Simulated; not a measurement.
# RbCd4Bi3, a composed functional: a self-consistent calculation at fixed positions

Program: an electronic-structure code (development build), plane waves with its own PAW datasets. The cell is a known structure type with other elements put in, at an estimated volume. It was generated, and needn't be a real material.

## Input

Lengths are in Å, energies in eV and positions fractional. Keys for the starting density, mixing and convergence are left out.

```yaml
crystal:
  lattice:
    - [4.644735, 0.0, 0.0]
    - [-2.322368, 4.022462, 0.0]
    - [-2.322368, 1.340821, 12.781875]
  atoms:
    - { symbol: Rb, position: [0.5, 0.5, 0.5] }
    - { symbol: Cd, position: [0.08647, 0.91353, 0.25941] }
    - { symbol: Cd, position: [0.91353, 0.08647, 0.74059] }
    - { symbol: Cd, position: [0.30242, 0.69758, 0.90726] }
    - { symbol: Cd, position: [0.69758, 0.30242, 0.09274] }
    - { symbol: Bi, position: [0.231, 0.769, 0.693] }
    - { symbol: Bi, position: [0.769, 0.231, 0.307] }
    - { symbol: Bi, position: [0.0, 0.0, 0.0] }
kpoints:
  mp_grid: { grid: [5, 5, 2], shift: [0.5, 0.5, 0.0] }
magnetization:
  spin_polarized: false
scf:
  occupations: { method: fermi_dirac, width: 0.0286 }
  lower_state_search: "off"
hamiltonian:
  pseudopotentials: { kind: paw }
  xc: { exchange: r2scan, correlation: pbe }
basis:
  ecutwfc: 500
```

## Result

- Free energy: -73577.0970 eV per cell, -9197.1371 eV per atom (its zero depends on the PAW datasets)
- Energy extrapolated to zero smearing: -73577.0968 eV per cell
- Valence electrons: 134
- k-points at the start of the run: 18
- Spin: not polarised

Electrons near each atom are the smooth valence density's integral over a sphere (radii in Å: Rb 1.40, Cd 1.40, Bi 1.40). The spheres may overlap, only waves up to 11 Å⁻¹ are summed, and the values aren't ionic charges.

| Atom | Electrons |
|---|---|
| Rb 1 | 7.50 |
| Cd 2 | 18.82 |
| Cd 3 | 18.82 |
| Cd 4 | 18.75 |
| Cd 5 | 18.75 |
| Bi 6 | 13.12 |
| Bi 7 | 13.12 |
| Bi 8 | 13.04 |

Long-wave Fourier components of the smooth valence density, as its integral over the cell times exp(-iG·r), in electrons:

| h k l | d, Å | Re | Im |
|---|---|---|---|
| 0 0 1 | 12.782 | 26.0 | 0.00 |
| 0 0 2 | 6.391 | -21.1 | 0.00 |
| 0 0 3 | 4.261 | 23.8 | 0.00 |
| 0 1 0 | 4.000 | 23.9 | 0.00 |
| 1 0 0 | 4.000 | 23.9 | 0.00 |
| 1 -1 -1 | 4.000 | 23.8 | 0.00 |
| 0 1 1 | 3.937 | -14.2 | 0.00 |
| 1 0 -1 | 3.937 | -14.2 | 0.00 |
| 1 -1 0 | 3.937 | -14.2 | 0.00 |
| 0 1 -1 | 3.709 | 22.6 | 0.00 |
| 1 0 1 | 3.709 | 22.6 | 0.00 |
| 1 -1 -2 | 3.709 | 22.6 | 0.00 |
| 0 1 2 | 3.562 | -41.9 | 0.00 |
| 1 0 -2 | 3.562 | -41.9 | 0.00 |

This state isn't known to be the ground state.
